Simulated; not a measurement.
# CuSiC4N4, PBE +U: a self-consistent calculation at fixed positions

Program: an electronic-structure code (development build), plane waves with its own PAW datasets. The cell is a known structure type with other elements put in, then strained and with its atoms displaced. It was generated, and needn't be a real material.

## Input

Lengths are in Å, energies in eV and positions fractional. Keys for the starting density, mixing and convergence are left out.

```yaml
crystal:
  lattice:
    - [5.73931, 0.130445, 0.039701]
    - [0.130445, 5.552908, 0.171682]
    - [0.039701, 0.171682, 5.539708]
  atoms:
    - { symbol: Cu, position: [0.498239, 0.499509, 0.492142], spin: 1.0 }
    - { symbol: Si, position: [0.99672, 0.003753, 0.992558] }
    - { symbol: C, position: [0.863788, 0.151543, 0.157417] }
    - { symbol: C, position: [0.180733, 0.162327, 0.84479] }
    - { symbol: C, position: [0.152304, 0.827023, 0.169876] }
    - { symbol: C, position: [0.816129, 0.816349, 0.834022] }
    - { symbol: "N", position: [0.690482, 0.272557, 0.293872] }
    - { symbol: "N", position: [0.286439, 0.286345, 0.727974] }
    - { symbol: "N", position: [0.302015, 0.704007, 0.26038] }
    - { symbol: "N", position: [0.700315, 0.711727, 0.702305] }
kpoints:
  mp_grid: { grid: [3, 3, 3], shift: [0.0, 0.0, 0.0] }
magnetization:
  spin_polarized: true
scf:
  occupations: { method: fermi_dirac }
  lower_state_search: "off"
hamiltonian:
  pseudopotentials: { kind: paw }
  xc: pbe
  hubbard:
    projectors: all-electron-ortho-atomic
    sites: [{ l: d, u_eff: 5.59, site: 0 }]
    double_counting: amf
basis:
  ecutwfc: 420
```

## Result

- Free energy: -9789.1924 eV per cell, -978.9192 eV per atom (its zero depends on the PAW datasets)
- Energy extrapolated to zero smearing: -9789.1432 eV per cell
- Valence electrons: 59
- k-points at the start of the run: 14
- Spin: collinear
- Total spin moment of the cell: about -0.9 μB

Electrons near each atom are the smooth valence density's integral over a sphere (radii in Å: Cu 1.40, Si 1.40, C 1.06, N 1.02). The spheres may overlap, only waves up to 11 Å⁻¹ are summed, and the values aren't ionic charges. The spin moments are the program's own, from other spheres that don't overlap.

| Atom | Electrons | Spin moment, μB |
|---|---|---|
| Cu 1 | 18.62 | -0.05 |
| Si 2 | 6.68 | -0.01 |
| C 3 | 4.41 | -0.04 |
| C 4 | 5.16 | 0.00 |
| C 5 | 4.91 | 0.00 |
| C 6 | 4.67 | -0.02 |
| N 7 | 4.76 | -0.23 |
| N 8 | 5.39 | -0.02 |
| N 9 | 5.26 | -0.02 |
| N 10 | 5.19 | -0.01 |

Eigenvalues of the Hubbard occupation matrices (spin up; spin down):

- Cu 1 3d: 0.94 0.95 0.96 0.97 0.97; 0.94 0.96 0.96 0.97 0.98

Long-wave Fourier components of the smooth valence density, as its integral over the cell times exp(-iG·r), in electrons:

| h k l | d, Å | Re | Im |
|---|---|---|---|
| 1 0 0 | 5.734 | -13.2 | -0.41 |
| 0 1 0 | 5.541 | -12.0 | 0.02 |
| 0 0 1 | 5.532 | -11.0 | -1.07 |
| 1 1 0 | 4.079 | 21.3 | 0.43 |
| 0 1 1 | 4.041 | 21.9 | 0.39 |
| 1 0 1 | 4.005 | 21.8 | -0.82 |
| 1 0 -1 | 3.958 | 22.3 | -1.57 |
| 1 -1 0 | 3.897 | 22.8 | 0.83 |
| 0 1 -1 | 3.800 | 21.0 | -0.29 |
| 1 1 1 | 3.370 | -11.4 | -21.2 |
| 1 -1 -1 | 3.240 | -12.8 | -17.2 |
| 1 1 -1 | 3.202 | -13.4 | 19.8 |
| 1 -1 1 | 3.134 | -11.7 | 17.4 |
| 2 0 0 | 2.867 | 1.15 | -0.29 |

This state isn't known to be the ground state.
